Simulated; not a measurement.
# TiCr3, a composed functional: a self-consistent calculation at fixed positions

Program: an electronic-structure code (development build), plane waves with its own PAW datasets. The cell is a known structure type with other elements put in, at an estimated volume. It was generated, and needn't be a real material.

## Input

Lengths are in Å, energies in eV and positions fractional. Keys for the starting density, mixing and convergence are left out.

```yaml
crystal:
  lattice:
    - [0.0, 4.13895282, 0.0]
    - [4.13895282, 0.0, 0.0]
    - [2.06947691, 2.06947691, -4.01004978]
  atoms:
    - { symbol: Ti, position: [0.0, 0.0, 0.0], spin: 1.0 }
    - { symbol: Cr, position: [0.5, 0.5, 0.0], spin: 3.0 }
    - { symbol: Cr, position: [0.25, 0.75, 0.5], spin: 3.0 }
    - { symbol: Cr, position: [0.75, 0.25, 0.5], spin: 3.0 }
kpoints:
  mp_grid: { grid: [3, 3, 3], shift: [0, 0, 0] }
magnetization:
  spin_polarized: true
scf:
  occupations: { method: gaussian, width: 0.2973 }
hamiltonian:
  pseudopotentials: { kind: paw }
  xc:
    exchange: pbe
    correlation: pbe
    exx: [{ coeff: 0.205, omega: 0.587 }, { coeff: 0.044 }]
basis:
  ecutwfc: 420
```

## Result

The hybrid ran on the mesh above. Its free energy and density were then corrected to a 5×5×5 mesh, by adding the change that a PBE run showed between the two meshes.

- Free energy: -12628.7913 eV per cell, -3157.1978 eV per atom (its zero depends on the PAW datasets)
- Valence electrons: 54
- k-points at the start of the run: 6
- Spin: collinear
- Total spin moment of the cell: about 3.4 μB

Electrons near each atom are the smooth valence density's integral over a sphere (radii in Å: Ti 1.40, Cr 1.40). The spheres may overlap, only waves up to 11 Å⁻¹ are summed, and the values aren't ionic charges. The spin moments are the program's own, from other spheres that don't overlap.

| Atom | Electrons | Spin moment, μB |
|---|---|---|
| Ti 1 | 10.73 | -0.37 |
| Cr 2 | 13.13 | -3.68 |
| Cr 3 | 13.13 | 3.63 |
| Cr 4 | 13.13 | 3.63 |

Long-wave Fourier components of the smooth valence density, as its integral over the cell times exp(-iG·r), in electrons:

| h k l | d, Å | Re | Im |
|---|---|---|---|
| 0 0 1 | 4.010 | -2.17 | 0.00 |
| 0 1 0 | 3.678 | -2.22 | 0.00 |
| 1 0 0 | 3.678 | -2.22 | 0.00 |
| 0 1 1 | 3.678 | -2.22 | 0.00 |
| 1 0 1 | 3.678 | -2.22 | 0.00 |
| 1 1 1 | 2.927 | -2.16 | 0.00 |
| 1 -1 0 | 2.927 | -2.16 | 0.00 |
| 1 1 0 | 2.364 | 29.1 | 0.00 |
| 1 -1 1 | 2.364 | 29.1 | 0.00 |
| 1 -1 -1 | 2.364 | 29.1 | 0.00 |
| 1 1 2 | 2.364 | 29.1 | 0.00 |
| 0 1 -1 | 2.246 | -1.92 | 0.00 |
| 1 0 -1 | 2.246 | -1.92 | 0.00 |
| 0 1 2 | 2.246 | -1.92 | 0.00 |

This state isn't known to be the ground state.
